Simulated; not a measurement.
# Ce2B4Ru4, PBE: a self-consistent calculation at fixed positions

Program: an electronic-structure code (development build), plane waves with its own PAW datasets. The cell matches entry 1510973 of the Crystallography Open Database, at 1.041 times its volume per atom.

## Input

Lengths are in Å, energies in eV and positions fractional. Keys for the starting density, mixing and convergence are left out.

```yaml
crystal:
  lattice:
    - [0.0, 4.58936671, 5.08036252]
    - [3.28653036, 0.0, 5.08036252]
    - [3.28653036, 4.58936671, 0.0]
  atoms:
    - { symbol: Ce, position: [0.25, 0.25, 0.25] }
    - { symbol: B, position: [0.5719, 0.9281, 0.5719] }
    - { symbol: B, position: [0.9281, 0.5719, 0.9281] }
    - { symbol: B, position: [0.3134, 0.6866, 0.3134] }
    - { symbol: B, position: [0.6866, 0.3134, 0.6866] }
    - { symbol: Ce, position: [0.0, 0.0, 0.0] }
    - { symbol: Ru, position: [0.8856, 0.8856, 0.6144] }
    - { symbol: Ru, position: [0.6144, 0.6144, 0.8856] }
    - { symbol: Ru, position: [0.3627, 0.3627, 0.6373] }
    - { symbol: Ru, position: [0.6373, 0.6373, 0.3627] }
kpoints:
  mp_grid: { grid: [4, 4, 4], shift: [0.0, 0.0, 0.0] }
magnetization:
  spin_polarized: true
scf:
  occupations: { method: fermi_dirac }
hamiltonian:
  pseudopotentials: { kind: paw }
  xc: pbe
basis:
  ecutwfc: 420
```

## Result

- Free energy: -37294.8289 eV per cell, -3729.4829 eV per atom (its zero depends on the PAW datasets)
- Energy extrapolated to zero smearing: -37294.6553 eV per cell
- Valence electrons: 100
- k-points at the start of the run: 18
- Spin: collinear
- Total spin moment of the cell: about -0.6 μB

Electrons near each atom are the smooth valence density's integral over a sphere (radii in Å: Ce 1.40, B 1.15, Ru 1.40). The spheres may overlap, only waves up to 11 Å⁻¹ are summed, and the values aren't ionic charges. The spin moments are the program's own, from other spheres that don't overlap.

| Atom | Electrons | Spin moment, μB |
|---|---|---|
| Ce 1 | 9.30 | -0.30 |
| B 2 | 3.09 | 0.00 |
| B 3 | 3.09 | 0.00 |
| B 4 | 3.03 | 0.00 |
| B 5 | 3.03 | 0.00 |
| Ce 6 | 9.30 | -0.35 |
| Ru 7 | 15.56 | 0.02 |
| Ru 8 | 15.56 | 0.02 |
| Ru 9 | 15.47 | 0.03 |
| Ru 10 | 15.47 | 0.03 |

Long-wave Fourier components of the smooth valence density, as its integral over the cell times exp(-iG·r), in electrons:

| h k l | d, Å | Re | Im |
|---|---|---|---|
| 1 1 0 | 5.080 | -0.57 | 0.00 |
| 1 0 0 | 4.730 | -10.7 | 11.1 |
| 0 0 1 | 4.730 | -10.7 | 11.1 |
| 0 1 0 | 4.730 | -10.7 | 11.1 |
| 1 1 1 | 4.730 | -10.7 | -11.1 |
| 1 0 1 | 4.589 | -0.34 | 0.00 |
| 0 1 -1 | 3.406 | 0.33 | 0.00 |
| 2 1 1 | 3.406 | 0.33 | 0.00 |
| 2 1 0 | 2.861 | 18.9 | 18.5 |
| 1 1 -1 | 2.861 | 18.9 | -18.5 |
| 1 2 0 | 2.861 | 18.9 | 18.5 |
| 2 2 1 | 2.861 | 18.9 | -18.5 |
| 1 0 -1 | 2.760 | 7.43 | 0.00 |
| 1 2 1 | 2.760 | 7.43 | 0.00 |

This state isn't known to be the ground state. An open f shell has many self-consistent states, and a run often ends in a higher one.
